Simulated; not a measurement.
# YbAs, PBE: a self-consistent calculation at fixed positions

Program: an electronic-structure code (development build), plane waves with its own PAW datasets. The cell is a known structure type with other elements put in, then strained and with its atoms displaced. It was generated, and needn't be a real material.

## Input

Lengths are in Å, energies in eV and positions fractional. Keys for the starting density, mixing and convergence are left out.

```yaml
crystal:
  lattice:
    - [0.008501, 2.928308, 2.912076]
    - [3.016381, 0.005277, 2.915301]
    - [3.031688, 2.94684, -0.010031]
  atoms:
    - { symbol: Yb, position: [0.417339, 0.589598, 0.47111] }
    - { symbol: As, position: [0.006067, 0.047289, 0.906004] }
kpoints:
  mp_grid: { grid: [5, 5, 5], shift: [0.0, 0.0, 0.5] }
magnetization:
  spin_polarized: false
scf:
  occupations: { method: fermi_dirac }
  lower_state_search: "off"
hamiltonian:
  pseudopotentials: { kind: paw }
  xc: pbe
basis:
  ecutwfc: 420
```

## Result

- Free energy: -18653.2202 eV per cell, -9326.6101 eV per atom (its zero depends on the PAW datasets)
- Energy extrapolated to zero smearing: -18653.1436 eV per cell
- Valence electrons: 39
- k-points at the start of the run: 63
- Spin: not polarised

Electrons near each atom are the smooth valence density's integral over a sphere (radii in Å: Yb 1.40, As 1.40). The spheres may overlap, only waves up to 11 Å⁻¹ are summed, and the values aren't ionic charges.

| Atom | Electrons |
|---|---|
| Yb 1 | 22.00 |
| As 2 | 14.16 |

Long-wave Fourier components of the smooth valence density, as its integral over the cell times exp(-iG·r), in electrons:

| h k l | d, Å | Re | Im |
|---|---|---|---|
| 0 0 1 | 3.431 | -8.21 | 2.96 |
| 1 1 1 | 3.415 | -6.81 | 0.36 |
| 0 1 0 | 3.408 | -4.38 | 6.18 |
| 1 0 0 | 3.403 | -4.29 | -9.16 |
| 0 1 1 | 3.020 | 25.0 | -3.17 |
| 1 0 1 | 2.935 | 20.8 | 15.6 |
| 1 1 0 | 2.919 | 25.4 | -3.97 |
| 1 1 2 | 2.113 | 16.9 | 9.56 |
| 1 0 -1 | 2.101 | 17.8 | -0.25 |
| 1 -1 0 | 2.096 | 13.1 | 12.9 |
| 1 2 1 | 2.096 | 18.8 | -5.45 |
| 0 1 -1 | 2.074 | 13.7 | -14.1 |
| 2 1 1 | 2.065 | 16.9 | 9.09 |
| 0 1 2 | 1.816 | -6.40 | 7.05 |

This state isn't known to be the ground state.
